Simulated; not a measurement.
# SnI2Be2, a composed functional: a self-consistent calculation at fixed positions

Program: an electronic-structure code (development build), plane waves with its own PAW datasets. The cell is a known structure type with other elements put in, at an estimated volume. It was generated, and needn't be a real material.

## Input

Lengths are in Å, energies in eV and positions fractional. Keys for the starting density, mixing and convergence are left out.

```yaml
crystal:
  lattice:
    - [4.098673, 0.0, 0.0]
    - [-2.049336, 3.549556, 0.0]
    - [0.0, 0.0, 10.007724]
  atoms:
    - { symbol: Sn, position: [0.0, 0.0, 0.5] }
    - { symbol: I, position: [0.3333, 0.6667, 0.84441] }
    - { symbol: I, position: [0.6667, 0.3333, 0.15559] }
    - { symbol: Be, position: [0.3333, 0.6667, 0.34534] }
    - { symbol: Be, position: [0.6667, 0.3333, 0.65466] }
kpoints:
  mp_grid: { grid: [3, 3, 1], shift: [0, 0, 0] }
magnetization:
  spin_polarized: false
scf:
  occupations: { method: fermi_dirac }
hamiltonian:
  pseudopotentials: { kind: paw }
  xc:
    exchange: pbe
    correlation: pbe
    exx: { coeff: 0.319, omega: 0.134 }
basis:
  ecutwfc: 420
```

## Result

The hybrid ran on the mesh above. Its free energy and density were then corrected to a 5×5×2 mesh, by adding the change that a PBE run showed between the two meshes.

- Free energy: -21250.7188 eV per cell, -4250.1438 eV per atom (its zero depends on the PAW datasets)
- Valence electrons: 52
- k-points at the start of the run: 4
- Spin: not polarised

Electrons near each atom are the smooth valence density's integral over a sphere (radii in Å: Sn 1.40, I 1.40, Be 1.31). The spheres may overlap, only waves up to 11 Å⁻¹ are summed, and the values aren't ionic charges.

| Atom | Electrons |
|---|---|
| Sn 1 | 12.10 |
| I 2 | 15.02 |
| I 3 | 15.02 |
| Be 4 | 1.16 |
| Be 5 | 1.16 |

Long-wave Fourier components of the smooth valence density, as its integral over the cell times exp(-iG·r), in electrons:

| h k l | d, Å | Re | Im |
|---|---|---|---|
| 0 0 1 | 10.008 | 2.93 | 0.00 |
| 0 0 2 | 5.004 | -0.03 | 0.00 |
| 0 1 0 | 3.550 | -2.90 | 0.00 |
| 1 0 0 | 3.550 | -2.90 | 0.00 |
| 1 -1 0 | 3.550 | -2.91 | 0.00 |
| 0 1 1 | 3.345 | -29.8 | 0.00 |
| 0 1 -1 | 3.345 | 0.48 | 0.00 |
| 1 0 1 | 3.345 | 0.48 | 0.00 |
| 1 0 -1 | 3.345 | -29.8 | 0.00 |
| 1 -1 1 | 3.345 | -29.8 | 0.00 |
| 1 -1 -1 | 3.345 | 0.47 | 0.00 |
| 0 0 3 | 3.336 | -29.4 | 0.00 |
| 0 1 2 | 2.895 | -4.62 | 0.00 |
| 0 1 -2 | 2.895 | 27.8 | 0.00 |

This state isn't known to be the ground state.
